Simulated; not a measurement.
# Si2Cu2Pr2, r2SCAN: a self-consistent calculation at fixed positions

Program: an electronic-structure code (development build), plane waves with its own PAW datasets. The cell is a slab in vacuum. It was generated, and needn't be a real material.

## Input

Lengths are in Å, energies in eV and positions fractional. Keys for the starting density, mixing and convergence are left out.

```yaml
crystal:
  lattice:
    - [4.319121, 0.0, 0.0]
    - [-2.037018, 8.70403, 0.0]
    - [0.0, 0.0, 19.54702439]
  atoms:
    - { symbol: Si, position: [0.486428, 0.693677, 0.47607046] }
    - { symbol: Si, position: [0.783617, 0.239554, 0.4348488] }
    - { symbol: Cu, position: [0.612632, 0.079404, 0.56515121] }
    - { symbol: Cu, position: [0.949658, 0.63791, 0.5304416] }
    - { symbol: Pr, position: [0.155486, 0.996864, 0.4808582] }
    - { symbol: Pr, position: [0.318323, 0.391464, 0.54015237] }
kpoints:
  mp_grid: { grid: [4, 2, 1], shift: [0.0, 0.0, 0.0] }
magnetization:
  spin_polarized: false
scf:
  occupations: { method: fermi_dirac }
hamiltonian:
  pseudopotentials: { kind: paw }
  xc: r2scan
efield:
  axis: 3
  dipole_correction: true
basis:
  ecutwfc: 500
```

## Result

- Free energy: -28430.3583 eV per cell, -4738.3931 eV per atom (its zero depends on the PAW datasets)
- Energy extrapolated to zero smearing: -28429.9956 eV per cell
- Valence electrons: 72
- k-points at the start of the run: 6
- Spin: not polarised

Electrons near each atom are the smooth valence density's integral over a sphere (radii in Å: Si 1.40, Cu 1.40, Pr 1.40). The spheres may overlap, only waves up to 11 Å⁻¹ are summed, and the values aren't ionic charges.

| Atom | Electrons |
|---|---|
| Si 1 | 3.07 |
| Si 2 | 2.88 |
| Cu 3 | 18.31 |
| Cu 4 | 18.41 |
| Pr 5 | 10.39 |
| Pr 6 | 10.35 |

Long-wave Fourier components of the smooth valence density, as the integral over the cell of the density times exp(-iG·r), in electrons:

| h k l | d, Å | Re | Im |
|---|---|---|---|
| 0 0 1 | 19.547 | -68.1 | 10.6 |
| 0 0 2 | 9.774 | 57.4 | -19.5 |
| 0 1 0 | 8.704 | 5.83 | -1.95 |
| 0 1 1 | 7.951 | -3.19 | 1.78 |
| 0 1 -1 | 7.951 | -6.44 | 0.06 |
| 0 0 3 | 6.516 | -42.4 | 25.7 |
| 0 1 2 | 6.500 | -0.74 | 0.72 |
| 0 1 -2 | 6.500 | 4.89 | 2.89 |
| 0 1 3 | 5.216 | 4.85 | -5.09 |
| 0 1 -3 | 5.216 | -1.53 | -5.56 |
| 0 0 4 | 4.887 | 26.2 | -28.3 |
| 0 2 0 | 4.352 | 12.3 | -24.0 |
| 0 1 4 | 4.261 | -7.97 | 10.4 |
| 0 1 -4 | 4.261 | -2.96 | 6.75 |

This state isn't known to be the ground state. Spin polarisation was switched off, and a magnetic state may lie much lower.
